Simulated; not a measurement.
# HfO3, r2SCANh: a self-consistent calculation at fixed positions

Program: an electronic-structure code (development build), plane waves with its own PAW datasets. The cell is a crystal's, with a point defect. It was generated, and needn't be a real material.

## Input

Lengths are in Å, energies in eV and positions fractional. Keys for the starting density, mixing and convergence are left out.

```yaml
crystal:
  lattice:
    - [4.022003, -0.003183, 0.00118]
    - [-0.003183, 4.017745, -0.020174]
    - [0.00118, -0.020174, 4.005152]
  atoms:
    - { symbol: Hf, position: [0.509557, 0.451799, 0.4904] }
    - { symbol: O, position: [0.498037, 0.467742, 0.019489] }
    - { symbol: O, position: [0.984353, 0.555918, 0.512589] }
    - { symbol: O, position: [0.512519, 0.936269, 0.469596] }
kpoints:
  mp_grid: { grid: [3, 3, 3], shift: [0, 0, 0] }
magnetization:
  spin_polarized: false
scf:
  occupations: { method: methfessel_paxton, width: 0.2318 }
hamiltonian:
  pseudopotentials: { kind: paw }
  xc: r2scanh
basis:
  ecutwfc: 500
```

## Result

The hybrid ran on the mesh above. Its free energy and density were then corrected to a 5×5×5 mesh, by adding the change that an r2SCAN run showed between the two meshes.

- Free energy: -17435.2033 eV per cell, -4358.8008 eV per atom (its zero depends on the PAW datasets)
- Valence electrons: 44
- k-points at the start of the run: 14
- Spin: not polarised

Electrons near each atom are the smooth valence density's integral over a sphere (radii in Å: Hf 1.40, O 0.95). The spheres may overlap, only waves up to 11 Å⁻¹ are summed, and the values aren't ionic charges.

| Atom | Electrons |
|---|---|
| Hf 1 | 24.81 |
| O 2 | 5.67 |
| O 3 | 5.60 |
| O 4 | 5.63 |

Long-wave Fourier components of the smooth valence density, as its integral over the cell times exp(-iG·r), in electrons:

| h k l | d, Å | Re | Im |
|---|---|---|---|
| 1 0 0 | 4.022 | -25.3 | 2.06 |
| 0 1 0 | 4.018 | -24.4 | -3.22 |
| 0 0 1 | 4.005 | -25.1 | -2.43 |
| 0 1 -1 | 2.851 | 12.2 | 0.58 |
| 1 -1 0 | 2.845 | 12.2 | -6.69 |
| 1 1 0 | 2.840 | 12.3 | 4.66 |
| 1 0 1 | 2.839 | 12.5 | 0.88 |
| 1 0 -1 | 2.837 | 12.3 | -4.51 |
| 0 1 1 | 2.822 | 11.6 | 1.43 |
| 1 -1 1 | 2.328 | -3.38 | 3.42 |
| 1 1 -1 | 2.324 | -3.59 | -1.54 |
| 1 -1 -1 | 2.311 | -3.54 | 5.18 |
| 1 1 1 | 2.309 | -3.56 | -3.30 |
| 2 0 0 | 2.011 | 21.3 | -1.28 |

This state isn't known to be the ground state.
